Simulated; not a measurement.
# Cs2Er2Zn2Te5, r2SCAN: a self-consistent calculation at fixed positions

Program: an electronic-structure code (development build), plane waves with its own PAW datasets. The cell is a crystal's, with a point defect. It was generated, and needn't be a real material.

## Input

Lengths are in Å, energies in eV and positions fractional. Keys for the starting density, mixing and convergence are left out.

```yaml
crystal:
  lattice:
    - [4.212062, 0.127294, 0.013449]
    - [1.862179, -8.271308, 0.034391]
    - [-0.035575, 0.038202, -11.013273]
  atoms:
    - { symbol: Cs, position: [0.692636, 0.520898, 0.756409] }
    - { symbol: Cs, position: [0.233252, 0.502074, 0.252691] }
    - { symbol: Er, position: [0.006329, 0.9939, 0.002511] }
    - { symbol: Er, position: [0.959486, 0.991525, 0.487712] }
    - { symbol: Zn, position: [0.467386, 0.078535, 0.76091] }
    - { symbol: Zn, position: [0.544252, 0.906177, 0.258319] }
    - { symbol: Te, position: [0.412979, 0.228076, 0.953817] }
    - { symbol: Te, position: [0.628279, 0.755453, 0.452604] }
    - { symbol: Te, position: [0.617326, 0.75391, 0.053199] }
    - { symbol: Te, position: [0.383571, 0.248038, 0.547149] }
    - { symbol: Te, position: [0.069585, 0.88504, 0.761402] }
kpoints:
  mp_grid: { grid: [4, 2, 2], shift: [0.5, 0.5, 0.5] }
magnetization:
  spin_polarized: false
scf:
  occupations: { method: fermi_dirac, width: 0.0959 }
  lower_state_search: standard
hamiltonian:
  pseudopotentials: { kind: paw }
  xc: r2scan
basis:
  ecutwfc: 500
```

## Result

- Free energy: -77201.6110 eV per cell, -7018.3283 eV per atom (its zero depends on the PAW datasets)
- Energy extrapolated to zero smearing: -77201.2366 eV per cell
- Valence electrons: 166
- k-points at the start of the run: 8
- Spin: not polarised

Electrons near each atom are the smooth valence density's integral over a sphere (radii in Å: Cs 1.40, Er 1.40, Zn 1.40, Te 1.40). The spheres may overlap, only waves up to 11 Å⁻¹ are summed, and the values aren't ionic charges.

| Atom | Electrons |
|---|---|
| Cs 1 | 6.70 |
| Cs 2 | 6.70 |
| Er 3 | 20.06 |
| Er 4 | 20.02 |
| Zn 5 | 11.36 |
| Zn 6 | 11.21 |
| Te 7 | 14.34 |
| Te 8 | 14.35 |
| Te 9 | 14.29 |
| Te 10 | 14.21 |
| Te 11 | 14.34 |

Long-wave Fourier components of the smooth valence density, as its integral over the cell times exp(-iG·r), in electrons:

| h k l | d, Å | Re | Im |
|---|---|---|---|
| 0 0 1 | 11.013 | 1.38 | 12.7 |
| 0 1 0 | 8.324 | 59.4 | 13.8 |
| 0 1 -1 | 6.663 | -15.8 | -10.0 |
| 0 1 1 | 6.618 | 20.7 | 9.45 |
| 0 0 2 | 5.506 | 35.3 | 6.56 |
| 0 1 -2 | 4.607 | 22.7 | -14.8 |
| 0 1 2 | 4.578 | 21.1 | -2.91 |
| 0 2 0 | 4.162 | 7.09 | 12.3 |
| 1 0 0 | 4.137 | -11.7 | 1.45 |
| 1 1 0 | 4.022 | -5.63 | 9.81 |
| 0 2 -1 | 3.902 | -6.83 | -5.63 |
| 0 2 1 | 3.884 | 8.81 | -1.72 |
| 1 0 -1 | 3.879 | -10.4 | -10.8 |
| 1 0 1 | 3.867 | 9.33 | 2.30 |

This state isn't known to be the ground state.
